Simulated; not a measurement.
# W2InO8Tl, PBE with spin-orbit coupling: a self-consistent calculation at fixed positions

Program: an electronic-structure code (development build), plane waves with its own PAW datasets. The cell is a known structure type with other elements put in, at an estimated volume. It was generated, and needn't be a real material.

## Input

Lengths are in Å, energies in eV and positions fractional. Keys for the starting density, mixing and convergence are left out.

```yaml
crystal:
  lattice:
    - [5.732688, 0.0, 0.0]
    - [-2.866344, 4.964654, 0.0]
    - [0.0, 0.0, 7.512511]
  atoms:
    - { symbol: W, position: [0.3333, 0.6667, 0.24013] }
    - { symbol: W, position: [0.6667, 0.3333, 0.75987] }
    - { symbol: In, position: [0.0, 0.0, 0.0] }
    - { symbol: O, position: [0.3333, 0.6667, 0.4935] }
    - { symbol: O, position: [0.6667, 0.3333, 0.5065] }
    - { symbol: Tl, position: [0.0, 0.0, 0.5] }
    - { symbol: O, position: [0.151, 0.302, 0.1738] }
    - { symbol: O, position: [0.698, 0.849, 0.1738] }
    - { symbol: O, position: [0.151, 0.849, 0.1738] }
    - { symbol: O, position: [0.302, 0.151, 0.8262] }
    - { symbol: O, position: [0.849, 0.698, 0.8262] }
    - { symbol: O, position: [0.849, 0.151, 0.8262] }
kpoints:
  mp_grid: { grid: [4, 4, 3], shift: [0.0, 0.0, 0.0] }
magnetization:
  noncollinear: true
  spin_orbit: true
scf:
  occupations: { method: fermi_dirac, width: 0.0255 }
hamiltonian:
  pseudopotentials: { kind: paw_fr }
  xc: pbe
basis:
  ecutwfc: 420
```

## Result

- Free energy: -42437.8506 eV per cell, -3536.4875 eV per atom (its zero depends on the PAW datasets)
- Energy extrapolated to zero smearing: -42437.8506 eV per cell
- Valence electrons: 102
- k-points at the start of the run: 17
- Spin: spinor wavefunctions, with every site's spin moment under 0.01 μB

Electrons near each atom are the smooth valence density's integral over a sphere (radii in Å: W 1.40, In 1.40, O 0.95, Tl 1.40). The spheres may overlap, only waves up to 11 Å⁻¹ are summed, and the values aren't ionic charges.

| Atom | Electrons |
|---|---|
| W 1 | 13.07 |
| W 2 | 13.07 |
| In 3 | 12.41 |
| O 4 | 5.53 |
| O 5 | 5.53 |
| Tl 6 | 11.11 |
| O 7 | 5.74 |
| O 8 | 5.74 |
| O 9 | 5.74 |
| O 10 | 5.74 |
| O 11 | 5.74 |
| O 12 | 5.74 |

Long-wave Fourier components of the smooth valence density, as its integral over the cell times exp(-iG·r), in electrons:

| h k l | d, Å | Re | Im |
|---|---|---|---|
| 0 0 1 | 7.513 | 5.87 | 0.00 |
| 0 1 0 | 4.965 | 13.5 | 0.00 |
| 1 0 0 | 4.965 | 13.5 | 0.00 |
| 1 -1 0 | 4.965 | 13.4 | 0.00 |
| 0 1 1 | 4.142 | 31.8 | 0.00 |
| 0 1 -1 | 4.142 | -13.8 | 0.00 |
| 1 0 1 | 4.142 | -13.8 | 0.00 |
| 1 0 -1 | 4.142 | 31.8 | 0.00 |
| 1 -1 1 | 4.142 | 31.8 | 0.00 |
| 1 -1 -1 | 4.142 | -13.8 | 0.00 |
| 0 0 2 | 3.756 | -7.48 | 0.00 |
| 0 1 2 | 2.995 | 18.5 | 0.00 |
| 0 1 -2 | 2.995 | 6.82 | 0.00 |
| 1 0 2 | 2.995 | 6.82 | 0.00 |

This state isn't known to be the ground state.
